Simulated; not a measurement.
# Mn4O8H4, PBE +U: a self-consistent calculation at fixed positions

Program: an electronic-structure code (development build), plane waves with its own PAW datasets. The cell is a known structure type with other elements put in, at an estimated volume. It was generated, and needn't be a real material.

## Input

Lengths are in Å, energies in eV and positions fractional. Keys for the starting density, mixing and convergence are left out.

```yaml
crystal:
  lattice:
    - [-7.78264327, 0.0, 0.0]
    - [0.0, 0.0, 3.07685862]
    - [0.0, 6.23415833, 1.5384298]
  atoms:
    - { symbol: Mn, position: [0.375, 0.19, 0.62] }
    - { symbol: Mn, position: [0.875, 0.19, 0.62] }
    - { symbol: Mn, position: [0.125, 0.81, 0.38] }
    - { symbol: Mn, position: [0.625, 0.81, 0.38] }
    - { symbol: O, position: [0.375, 0.81, 0.38] }
    - { symbol: O, position: [0.875, 0.81, 0.38] }
    - { symbol: O, position: [0.125, 0.19, 0.62] }
    - { symbol: O, position: [0.625, 0.19, 0.62] }
    - { symbol: O, position: [0.375, 0.577, 0.846] }
    - { symbol: O, position: [0.875, 0.577, 0.846] }
    - { symbol: O, position: [0.125, 0.423, 0.154] }
    - { symbol: O, position: [0.625, 0.423, 0.154] }
    - { symbol: H, position: [0.0, 0.0, 0.0] }
    - { symbol: H, position: [0.5, 0.0, 0.0] }
    - { symbol: H, position: [0.25, 0.0, 0.0] }
    - { symbol: H, position: [0.75, 0.0, 0.0] }
kpoints:
  mp_grid: { grid: [3, 6, 3], shift: [0.0, 0.5, 0.5] }
magnetization:
  spin_polarized: true
scf:
  occupations: { method: fermi_dirac }
hamiltonian:
  pseudopotentials: { kind: paw }
  xc: pbe
  hubbard:
    projectors: all-electron-ortho-atomic
    sites: [{ species: Mn, l: d, u: 3.29, j: 0.93 }]
basis:
  ecutwfc: 420
```

## Result

- Free energy: -20180.6451 eV per cell, -1261.2903 eV per atom (its zero depends on the PAW datasets)
- Energy extrapolated to zero smearing: -20180.5579 eV per cell
- Valence electrons: 112
- k-points at the start of the run: 27 (the crystal's symmetry wasn't imposed)
- Spin: collinear
- Total spin moment of the cell: about 0.0 μB

Electrons near each atom are the smooth valence density's integral over a sphere (radii in Å: Mn 1.40, O 0.95, H 0.66). The spheres may overlap, only waves up to 11 Å⁻¹ are summed, and the values aren't ionic charges. The spin moments are the program's own, from other spheres that don't overlap.

| Atom | Electrons | Spin moment, μB |
|---|---|---|
| Mn 1 | 14.76 | -3.26 |
| Mn 2 | 14.76 | -3.26 |
| Mn 3 | 14.76 | 3.26 |
| Mn 4 | 14.76 | 3.26 |
| O 5 | 5.69 | 0.01 |
| O 6 | 5.69 | 0.01 |
| O 7 | 5.69 | -0.01 |
| O 8 | 5.69 | -0.01 |
| O 9 | 5.44 | 0.19 |
| O 10 | 5.44 | 0.19 |
| O 11 | 5.44 | -0.19 |
| O 12 | 5.44 | -0.19 |
| H 13 | 0.35 | 0.00 |
| H 14 | 0.35 | 0.00 |
| H 15 | 0.35 | 0.00 |
| H 16 | 0.35 | 0.00 |

Long-wave Fourier components of the smooth valence density, as its integral over the cell times exp(-iG·r), in electrons:

| h k l | d, Å | Re | Im |
|---|---|---|---|
| 0 0 1 | 6.234 | -39.3 | 0.00 |
| 2 0 1 | 3.301 | -31.8 | 0.00 |
| 2 0 -1 | 3.301 | 31.8 | 0.00 |
| 0 0 2 | 3.117 | -0.68 | 0.00 |
| 0 1 1 | 2.987 | 7.64 | 0.00 |
| 0 1 0 | 2.987 | 7.64 | 0.00 |
| 0 1 2 | 2.473 | -46.7 | 0.00 |
| 0 1 -1 | 2.473 | -46.7 | 0.00 |
| 2 0 2 | 2.433 | 6.71 | 0.00 |
| 2 0 -2 | 2.433 | -6.71 | 0.00 |
| 2 1 1 | 2.369 | -12.0 | 0.00 |
| 2 -1 -1 | 2.369 | 12.0 | 0.00 |
| 2 1 0 | 2.369 | 12.0 | 0.00 |
| 2 -1 0 | 2.369 | -12.0 | 0.00 |

This state isn't known to be the ground state.
